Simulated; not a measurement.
# Cu2S4CrFe, PBEsol: a self-consistent calculation at fixed positions

Program: an electronic-structure code (development build), plane waves with its own PAW datasets. The cell is a known structure type with other elements put in, at an estimated volume. It was generated, and needn't be a real material.

## Input

Lengths are in Å, energies in eV and positions fractional. Keys for the starting density, mixing and convergence are left out.

```yaml
crystal:
  lattice:
    - [5.16932235, 0.0, 0.0]
    - [0.0, 5.16932235, 0.0]
    - [0.0, 0.0, 5.16932235]
  atoms:
    - { symbol: Cu, position: [0.0, 0.5, 0.5003] }
    - { symbol: Cu, position: [0.5, 0.0, 0.4997] }
    - { symbol: S, position: [0.2552, 0.2551, 0.2554] }
    - { symbol: S, position: [0.2551, 0.7448, 0.7446] }
    - { symbol: S, position: [0.7448, 0.7449, 0.2554] }
    - { symbol: S, position: [0.7449, 0.2552, 0.7446] }
    - { symbol: Cr, position: [0.0, 0.0, 0.0] }
    - { symbol: Fe, position: [0.5, 0.5, 0.0] }
kpoints:
  mp_grid: { grid: [4, 4, 4], shift: [0.5, 0.5, 0.5] }
magnetization:
  spin_polarized: false
scf:
  occupations: { method: gaussian, width: 0.0101 }
  lower_state_search: "off"
hamiltonian:
  pseudopotentials: { kind: paw }
  xc: pbesol
basis:
  ecutwfc: 420
```

## Result

- Free energy: -24517.0372 eV per cell, -3064.6296 eV per atom (its zero depends on the PAW datasets)
- Energy extrapolated to zero smearing: -24517.0367 eV per cell
- Valence electrons: 92
- k-points at the start of the run: 8
- Spin: not polarised

Electrons near each atom are the smooth valence density's integral over a sphere (radii in Å: Cu 1.40, S 1.32, Cr 1.40, Fe 1.40). The spheres may overlap, only waves up to 11 Å⁻¹ are summed, and the values aren't ionic charges.

| Atom | Electrons |
|---|---|
| Cu 1 | 18.95 |
| Cu 2 | 18.95 |
| S 3 | 5.57 |
| S 4 | 5.57 |
| S 5 | 5.57 |
| S 6 | 5.57 |
| Cr 7 | 13.48 |
| Fe 8 | 15.95 |

Long-wave Fourier components of the smooth valence density, as its integral over the cell times exp(-iG·r), in electrons:

| h k l | d, Å | Re | Im |
|---|---|---|---|
| 0 0 1 | 5.169 | -8.86 | 0.00 |
| 0 1 0 | 5.169 | -2.70 | 0.00 |
| 1 0 0 | 5.169 | -2.70 | 0.00 |
| 0 1 1 | 3.655 | -2.12 | -0.06 |
| 0 1 -1 | 3.655 | -2.12 | 0.06 |
| 1 0 1 | 3.655 | -2.12 | 0.06 |
| 1 0 -1 | 3.655 | -2.12 | -0.06 |
| 1 1 0 | 3.655 | -8.34 | 0.00 |
| 1 -1 0 | 3.655 | -8.34 | 0.00 |
| 1 1 1 | 2.985 | 49.6 | 10.3 |
| 1 1 -1 | 2.985 | 49.6 | -10.3 |
| 1 -1 1 | 2.985 | 49.6 | -10.3 |
| 1 -1 -1 | 2.985 | 49.6 | 10.3 |
| 0 0 2 | 2.585 | 38.1 | 0.00 |

This state isn't known to be the ground state.
